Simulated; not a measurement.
# Sr2NBr, PBE: a self-consistent calculation at fixed positions

Program: an electronic-structure code (development build), plane waves with its own PAW datasets. The cell is strained, with displaced atoms. It was generated, and needn't be a real material.

## Input

Lengths are in Å, energies in eV and positions fractional. Keys for the starting density, mixing and convergence are left out.

```yaml
crystal:
  lattice:
    - [3.958479, 0.004362, -0.004049]
    - [-1.975462, 3.413299, 0.017336]
    - [-0.010013, -2.244254, 7.357655]
  atoms:
    - { symbol: Sr, position: [0.239795, 0.481735, 0.690608] }
    - { symbol: Sr, position: [0.73052, 0.54355, 0.302175] }
    - { symbol: "N", position: [0.500578, 0.005568, 0.5168] }
    - { symbol: Br, position: [0.064239, 0.062421, 0.021902] }
kpoints:
  mp_grid: { grid: [5, 6, 3], shift: [0.5, 0.5, 0.5] }
magnetization:
  spin_polarized: false
scf:
  occupations: { method: fermi_dirac }
  lower_state_search: "off"
hamiltonian:
  pseudopotentials: { kind: paw }
  xc: pbe
basis:
  ecutwfc: 420
```

## Result

- Free energy: -10260.4795 eV per cell, -2565.1199 eV per atom (its zero depends on the PAW datasets)
- Energy extrapolated to zero smearing: -10260.4794 eV per cell
- Valence electrons: 32
- k-points at the start of the run: 45
- Spin: not polarised

Electrons near each atom are the smooth valence density's integral over a sphere (radii in Å: Sr 1.40, N 1.02, Br 1.40). The spheres may overlap, only waves up to 11 Å⁻¹ are summed, and the values aren't ionic charges.

| Atom | Electrons |
|---|---|
| Sr 1 | 8.12 |
| Sr 2 | 8.10 |
| N 3 | 4.62 |
| Br 4 | 6.17 |

Long-wave Fourier components of the smooth valence density, as the integral over the cell of the density times exp(-iG·r), in electrons:

| h k l | d, Å | Re | Im |
|---|---|---|---|
| 0 0 1 | 7.368 | -4.81 | -0.44 |
| 0 0 2 | 3.684 | -0.88 | -2.38 |
| 1 0 0 | 3.389 | -1.02 | -1.42 |
| 1 -1 0 | 3.385 | 1.89 | 0.24 |
| 0 1 -1 | 3.371 | 1.09 | -1.35 |
| 1 0 -1 | 3.272 | -2.50 | -1.18 |
| 0 1 0 | 3.271 | -3.14 | -0.64 |
| 1 -1 1 | 3.263 | -2.87 | -2.77 |
| 1 -1 -1 | 2.917 | 13.7 | 1.95 |
| 1 0 1 | 2.917 | 14.3 | -0.82 |
| 0 1 -2 | 2.894 | 13.8 | -0.66 |
| 0 1 1 | 2.714 | 3.11 | -1.00 |
| 1 0 -2 | 2.705 | 4.66 | -0.67 |
| 1 -1 2 | 2.698 | 2.74 | 0.68 |

This state isn't known to be the ground state.
